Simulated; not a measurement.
# Ag4Ga6Te2, a composed functional: a self-consistent calculation at fixed positions

Program: an electronic-structure code (development build), plane waves with its own PAW datasets. The cell is a known structure type with other elements put in, then strained and with its atoms displaced. It was generated, and needn't be a real material.

## Input

Lengths are in Å, energies in eV and positions fractional. Keys for the starting density, mixing and convergence are left out.

```yaml
crystal:
  lattice:
    - [3.434965, 5.81981, -0.041558]
    - [3.381605, -5.78852, 0.015203]
    - [3.225865, 0.049051, -6.954568]
  atoms:
    - { symbol: Ag, position: [0.479006, 0.923928, 0.878786] }
    - { symbol: Ag, position: [0.924988, 0.48359, 0.371608] }
    - { symbol: Ga, position: [0.814931, 0.060452, 0.513544] }
    - { symbol: Ga, position: [0.033916, 0.790272, 0.069588] }
    - { symbol: Ag, position: [0.138602, 0.267545, 0.899206] }
    - { symbol: Ag, position: [0.272245, 0.144423, 0.414982] }
    - { symbol: Te, position: [0.608391, 0.798667, 0.392599] }
    - { symbol: Te, position: [0.804125, 0.624806, 0.886276] }
    - { symbol: Ga, position: [0.733556, 0.234926, 0.028375] }
    - { symbol: Ga, position: [0.209432, 0.739428, 0.510727] }
    - { symbol: Ga, position: [0.494757, 0.39374, 0.62325] }
    - { symbol: Ga, position: [0.429308, 0.498141, 0.103779] }
kpoints:
  mp_grid: { grid: [4, 4, 3], shift: [0.5, 0.5, 0.0] }
magnetization:
  spin_polarized: false
scf:
  occupations: { method: fermi_dirac }
  lower_state_search: "off"
hamiltonian:
  pseudopotentials: { kind: paw }
  xc: { exchange: pbe, correlation: vwn5 }
basis:
  ecutwfc: 420
```

## Result

- Free energy: -67558.1365 eV per cell, -5629.8447 eV per atom (its zero depends on the PAW datasets)
- Energy extrapolated to zero smearing: -67558.0694 eV per cell
- Valence electrons: 186
- k-points at the start of the run: 24
- Spin: not polarised

Electrons near each atom are the smooth valence density's integral over a sphere (radii in Å: Ag 1.40, Ga 1.40, Te 1.40). The spheres may overlap, only waves up to 11 Å⁻¹ are summed, and the values aren't ionic charges.

| Atom | Electrons |
|---|---|
| Ag 1 | 18.07 |
| Ag 2 | 18.24 |
| Ga 3 | 12.36 |
| Ga 4 | 12.19 |
| Ag 5 | 18.12 |
| Ag 6 | 18.15 |
| Te 7 | 14.55 |
| Te 8 | 14.54 |
| Ga 9 | 12.09 |
| Ga 10 | 12.13 |
| Ga 11 | 12.03 |
| Ga 12 | 12.15 |

Long-wave Fourier components of the smooth valence density, as its integral over the cell times exp(-iG·r), in electrons:

| h k l | d, Å | Re | Im |
|---|---|---|---|
| 0 0 1 | 6.942 | -1.03 | -2.94 |
| 1 -1 0 | 5.804 | 0.20 | -4.14 |
| 1 0 0 | 5.459 | -3.45 | 0.14 |
| 0 1 0 | 5.441 | -5.30 | -2.05 |
| 1 0 1 | 5.403 | 2.57 | -4.91 |
| 0 1 1 | 5.347 | -1.67 | 5.80 |
| 1 -1 1 | 4.474 | -3.04 | 1.96 |
| 1 -1 -1 | 4.431 | 4.77 | -4.13 |
| 0 1 -1 | 3.674 | -10.8 | -7.83 |
| 1 0 -1 | 3.667 | -0.35 | 14.9 |
| 1 0 2 | 3.616 | 7.22 | 10.2 |
| 0 1 2 | 3.588 | 11.6 | 10.9 |
| 0 0 2 | 3.471 | 52.2 | 40.9 |
| 1 1 1 | 3.407 | 1.33 | -4.19 |

This state isn't known to be the ground state.
